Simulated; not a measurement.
# S8PbMo5, r2SCAN: a self-consistent calculation at fixed positions

Program: an electronic-structure code (development build), plane waves with its own PAW datasets. The cell is a crystal's, with a point defect. It was generated, and needn't be a real material.

## Input

Lengths are in Å, energies in eV and positions fractional. Keys for the starting density, mixing and convergence are left out.

```yaml
crystal:
  lattice:
    - [4.857057, 2.660408, 3.782123]
    - [-4.987833, 2.655106, 3.943506]
    - [-0.069979, -5.282094, 3.839541]
  atoms:
    - { symbol: S, position: [0.240564, 0.241579, 0.224533] }
    - { symbol: S, position: [0.736999, 0.771494, 0.759881] }
    - { symbol: S, position: [0.395642, 0.149635, 0.753137] }
    - { symbol: S, position: [0.724739, 0.343831, 0.154274] }
    - { symbol: S, position: [0.145855, 0.764954, 0.332507] }
    - { symbol: S, position: [0.631138, 0.83907, 0.251749] }
    - { symbol: S, position: [0.244436, 0.630082, 0.881919] }
    - { symbol: S, position: [0.8774, 0.278419, 0.583436] }
    - { symbol: Pb, position: [0.018998, 0.997949, 0.020157] }
    - { symbol: Mo, position: [0.236076, 0.423182, 0.529999] }
    - { symbol: Mo, position: [0.577448, 0.256904, 0.404689] }
    - { symbol: Mo, position: [0.414044, 0.582886, 0.23871] }
    - { symbol: Mo, position: [0.786113, 0.584872, 0.421632] }
    - { symbol: Mo, position: [0.605415, 0.404324, 0.790667] }
kpoints:
  mp_grid: { grid: [3, 3, 3], shift: [0.0, 0.5, 0.5] }
magnetization:
  spin_polarized: false
scf:
  occupations: { method: fermi_dirac, width: 0.0397 }
  lower_state_search: "off"
hamiltonian:
  pseudopotentials: { kind: paw }
  xc: r2scan
basis:
  ecutwfc: 500
```

## Result

- Free energy: -44008.7095 eV per cell, -3143.4793 eV per atom (its zero depends on the PAW datasets)
- Energy extrapolated to zero smearing: -44008.6907 eV per cell
- Valence electrons: 132
- k-points at the start of the run: 14
- Spin: not polarised

Electrons near each atom are the smooth valence density's integral over a sphere (radii in Å: S 1.32, Pb 1.40, Mo 1.40). The spheres may overlap, only waves up to 11 Å⁻¹ are summed, and the values aren't ionic charges.

| Atom | Electrons |
|---|---|
| S 1 | 5.49 |
| S 2 | 5.17 |
| S 3 | 5.46 |
| S 4 | 6.01 |
| S 5 | 5.39 |
| S 6 | 5.53 |
| S 7 | 5.17 |
| S 8 | 5.58 |
| Pb 9 | 11.86 |
| Mo 10 | 12.64 |
| Mo 11 | 13.36 |
| Mo 12 | 12.96 |
| Mo 13 | 12.72 |
| Mo 14 | 12.63 |

Long-wave Fourier components of the smooth valence density, as its integral over the cell times exp(-iG·r), in electrons:

| h k l | d, Å | Re | Im |
|---|---|---|---|
| 0 1 0 | 6.879 | -30.8 | -12.5 |
| 1 0 0 | 6.698 | -16.7 | 5.26 |
| 0 0 1 | 6.527 | -16.0 | -14.6 |
| 1 -1 0 | 4.920 | 18.7 | -12.2 |
| 0 1 1 | 4.814 | 30.4 | 11.6 |
| 1 1 0 | 4.686 | 20.0 | 9.06 |
| 1 0 1 | 4.685 | 5.09 | -2.10 |
| 1 0 -1 | 4.664 | 11.2 | -7.94 |
| 0 1 -1 | 4.659 | 14.3 | 7.01 |
| 1 -1 -1 | 3.967 | 2.70 | 4.69 |
| 1 -1 1 | 3.892 | 13.9 | 2.28 |
| 1 1 1 | 3.853 | 16.5 | -11.6 |
| 1 1 -1 | 3.761 | 19.4 | -2.19 |
| 0 2 0 | 3.439 | 0.11 | 3.28 |

This state isn't known to be the ground state.
